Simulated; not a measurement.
# O2GaLi, r2SCANh: a self-consistent calculation at fixed positions

Program: an electronic-structure code (development build), plane waves with its own PAW datasets. The cell matches entry 1541860 of the Crystallography Open Database, at 1.027 times its volume per atom.

## Input

Lengths are in Å, energies in eV and positions fractional. Keys for the starting density, mixing and convergence are left out.

```yaml
crystal:
  lattice:
    - [2.937225, 0.0, 0.0]
    - [-1.468613, 2.543712, 0.0]
    - [-1.468613, 0.847904, 4.86494]
  atoms:
    - { symbol: O, position: [0.2417, 0.7583, 0.7251] }
    - { symbol: O, position: [0.7583, 0.2417, 0.2749] }
    - { symbol: Ga, position: [0.5, 0.5, 0.5] }
    - { symbol: Li, position: [0.0, 0.0, 0.0] }
kpoints:
  mp_grid: { grid: [4, 4, 2], shift: [0, 0, 0] }
magnetization:
  spin_polarized: false
scf:
  occupations: { method: fermi_dirac }
hamiltonian:
  pseudopotentials: { kind: paw }
  xc: r2scanh
basis:
  ecutwfc: 500
```

## Result

The hybrid ran on the mesh above. Its free energy and density were then corrected to a 7×7×4 mesh, by adding the change that an r2SCAN run showed between the two meshes.

- Free energy: -5135.2769 eV per cell, -1283.8192 eV per atom (its zero depends on the PAW datasets)
- Valence electrons: 28
- k-points at the start of the run: 14
- Spin: not polarised

Electrons near each atom are the smooth valence density's integral over a sphere (radii in Å: O 0.95, Ga 1.40, Li 1.40). The spheres may overlap, only waves up to 11 Å⁻¹ are summed, and the values aren't ionic charges.

| Atom | Electrons |
|---|---|
| O 1 | 5.78 |
| O 2 | 5.78 |
| Ga 3 | 12.78 |
| Li 4 | 3.17 |

Long-wave Fourier components of the smooth valence density, as its integral over the cell times exp(-iG·r), in electrons:

| h k l | d, Å | Re | Im |
|---|---|---|---|
| 0 0 1 | 4.865 | -10.2 | 0.00 |
| 0 1 0 | 2.506 | -6.04 | 0.00 |
| 1 -1 -1 | 2.506 | -6.04 | 0.00 |
| 1 0 0 | 2.506 | -6.04 | 0.00 |
| 0 0 2 | 2.433 | 2.38 | 0.00 |
| 0 1 1 | 2.402 | 2.02 | 0.00 |
| 1 0 -1 | 2.402 | 2.02 | 0.00 |
| 1 -1 0 | 2.402 | 2.02 | 0.00 |
| 0 1 -1 | 2.087 | 15.1 | 0.00 |
| 1 0 1 | 2.087 | 15.1 | 0.00 |
| 1 -1 -2 | 2.087 | 15.1 | 0.00 |
| 0 1 2 | 1.918 | -3.86 | 0.00 |
| 1 -1 1 | 1.918 | -3.86 | 0.00 |
| 1 0 -2 | 1.918 | -3.86 | 0.00 |

This state isn't known to be the ground state.
